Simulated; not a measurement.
# H4P2O7Cs2, r2SCAN: a self-consistent calculation at fixed positions

Program: an electronic-structure code (development build), plane waves with its own PAW datasets. The cell is a crystal's, with a point defect. It was generated, and needn't be a real material.

## Input

Lengths are in Å, energies in eV and positions fractional. Keys for the starting density, mixing and convergence are left out.

```yaml
crystal:
  lattice:
    - [7.830376, -0.023304, -0.093047]
    - [-0.018783, 6.33726, 0.045149]
    - [-1.527545, 0.037339, 4.721086]
  atoms:
    - { symbol: H, position: [0.3562, 0.749251, 0.182708] }
    - { symbol: H, position: [0.646373, 0.25081, 0.808451] }
    - { symbol: P, position: [0.247582, 0.764629, 0.533592] }
    - { symbol: P, position: [0.754714, 0.266837, 0.461191] }
    - { symbol: H, position: [0.996582, 0.494259, 0.499918] }
    - { symbol: H, position: [0.002463, 0.006592, 0.500495] }
    - { symbol: O, position: [0.31245, 0.766745, 0.854983] }
    - { symbol: O, position: [0.389611, 0.75525, 0.389711] }
    - { symbol: O, position: [0.612743, 0.261833, 0.613187] }
    - { symbol: Cs, position: [0.255226, 0.25122, 0.016577] }
    - { symbol: Cs, position: [0.743958, 0.736558, 0.978225] }
    - { symbol: O, position: [0.133861, 0.944933, 0.407119] }
    - { symbol: O, position: [0.876003, 0.441667, 0.608251] }
    - { symbol: O, position: [0.140908, 0.540317, 0.443286] }
    - { symbol: O, position: [0.861682, 0.055605, 0.554294] }
kpoints:
  mp_grid: { grid: [3, 3, 4], shift: [0.0, 0.0, 0.0] }
magnetization:
  spin_polarized: false
scf:
  occupations: { method: fermi_dirac }
  lower_state_search: "off"
hamiltonian:
  pseudopotentials: { kind: paw }
  xc: r2scan
basis:
  ecutwfc: 500
```

## Result

- Free energy: -16941.0470 eV per cell, -1129.4031 eV per atom (its zero depends on the PAW datasets)
- Energy extrapolated to zero smearing: -16941.0470 eV per cell
- Valence electrons: 74
- k-points at the start of the run: 19
- Spin: not polarised

Electrons near each atom are the smooth valence density's integral over a sphere (radii in Å: H 0.66, P 1.39, O 0.95, Cs 1.40). The spheres may overlap, only waves up to 11 Å⁻¹ are summed, and the values aren't ionic charges.

| Atom | Electrons |
|---|---|
| H 1 | 1.02 |
| H 2 | 1.17 |
| P 3 | 10.09 |
| P 4 | 8.57 |
| H 5 | 0.69 |
| H 6 | 0.66 |
| O 7 | 5.93 |
| O 8 | 6.14 |
| O 9 | 6.14 |
| Cs 10 | 6.69 |
| Cs 11 | 6.68 |
| O 12 | 6.03 |
| O 13 | 6.01 |
| O 14 | 5.86 |
| O 15 | 5.92 |

Long-wave Fourier components of the smooth valence density, as its integral over the cell times exp(-iG·r), in electrons:

| h k l | d, Å | Re | Im |
|---|---|---|---|
| 1 0 0 | 7.421 | 4.69 | -5.52 |
| 0 1 0 | 6.337 | -0.52 | 4.84 |
| 1 -1 0 | 4.822 | -13.6 | 1.35 |
| 1 1 0 | 4.816 | 13.1 | -4.07 |
| 1 0 -1 | 4.709 | -0.91 | -1.56 |
| 0 0 1 | 4.702 | -19.7 | 4.63 |
| 1 -1 -1 | 3.807 | 16.3 | 4.60 |
| 0 1 1 | 3.802 | 4.38 | 1.40 |
| 1 1 -1 | 3.753 | -17.9 | -4.04 |
| 0 1 -1 | 3.751 | -4.47 | 5.67 |
| 2 0 0 | 3.711 | -16.5 | 3.49 |
| 2 0 -1 | 3.508 | -1.64 | 4.59 |
| 1 0 1 | 3.499 | -16.4 | -3.55 |
| 2 -1 0 | 3.204 | 6.64 | 4.08 |

This state isn't known to be the ground state.
